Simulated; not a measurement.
# S4SbCu3, r2SCAN: a self-consistent calculation at fixed positions

Program: an electronic-structure code (development build), plane waves with its own PAW datasets. The cell matches entry 8104122 of the Crystallography Open Database, at 1.024 times its volume per atom.

## Input

Lengths are in Å, energies in eV and positions fractional. Keys for the starting density, mixing and convergence are left out.

```yaml
crystal:
  lattice:
    - [-2.71704284, 2.71704284, 5.42456034]
    - [2.71704284, -2.71704284, 5.42456034]
    - [2.71704284, 2.71704284, -5.42456034]
  atoms:
    - { symbol: S, position: [0.61685, 0.61685, 0.49154] }
    - { symbol: S, position: [0.38315, 0.87469, 0.0] }
    - { symbol: S, position: [0.12531, 0.12531, 0.50846] }
    - { symbol: S, position: [0.87469, 0.38315, 0.0] }
    - { symbol: Sb, position: [0.0, 0.0, 0.0] }
    - { symbol: Cu, position: [0.25, 0.75, 0.5] }
    - { symbol: Cu, position: [0.75, 0.25, 0.5] }
    - { symbol: Cu, position: [0.5, 0.5, 0.0] }
kpoints:
  mp_grid: { grid: [4, 4, 5], shift: [0.5, 0.5, 0.5] }
magnetization:
  spin_polarized: false
scf:
  occupations: { method: fermi_dirac }
  lower_state_search: "off"
hamiltonian:
  pseudopotentials: { kind: paw }
  xc: r2scan
basis:
  ecutwfc: 500
```

## Result

- Free energy: -30018.5082 eV per cell, -3752.3135 eV per atom (its zero depends on the PAW datasets)
- Energy extrapolated to zero smearing: -30018.4962 eV per cell
- Valence electrons: 96
- k-points at the start of the run: 26
- Spin: not polarised

Electrons near each atom are the smooth valence density's integral over a sphere (radii in Å: S 1.32, Sb 1.40, Cu 1.40). The spheres may overlap, only waves up to 11 Å⁻¹ are summed, and the values aren't ionic charges.

| Atom | Electrons |
|---|---|
| S 1 | 5.44 |
| S 2 | 5.44 |
| S 3 | 5.44 |
| S 4 | 5.44 |
| Sb 5 | 13.18 |
| Cu 6 | 18.68 |
| Cu 7 | 18.68 |
| Cu 8 | 18.58 |

Long-wave Fourier components of the smooth valence density, as its integral over the cell times exp(-iG·r), in electrons:

| h k l | d, Å | Re | Im |
|---|---|---|---|
| 1 1 -1 | 5.425 | -6.01 | 0.00 |
| 0 1 0 | 4.859 | -5.60 | 0.00 |
| 0 1 -1 | 4.859 | -5.60 | 0.00 |
| 1 0 0 | 4.859 | -5.60 | 0.00 |
| 1 0 -1 | 4.859 | -5.60 | 0.00 |
| 0 0 1 | 3.842 | -5.69 | 0.00 |
| 1 -1 0 | 3.842 | -5.69 | 0.00 |
| 0 2 -1 | 3.135 | 53.7 | 11.2 |
| 1 1 0 | 3.135 | 53.7 | -11.2 |
| 1 1 -2 | 3.135 | 53.7 | -11.2 |
| 2 0 -1 | 3.135 | 53.7 | 11.2 |
| 1 2 -2 | 3.011 | -5.72 | 0.00 |
| 1 2 -1 | 3.011 | -5.72 | 0.00 |
| 2 1 -2 | 3.011 | -5.72 | 0.00 |

This state isn't known to be the ground state.
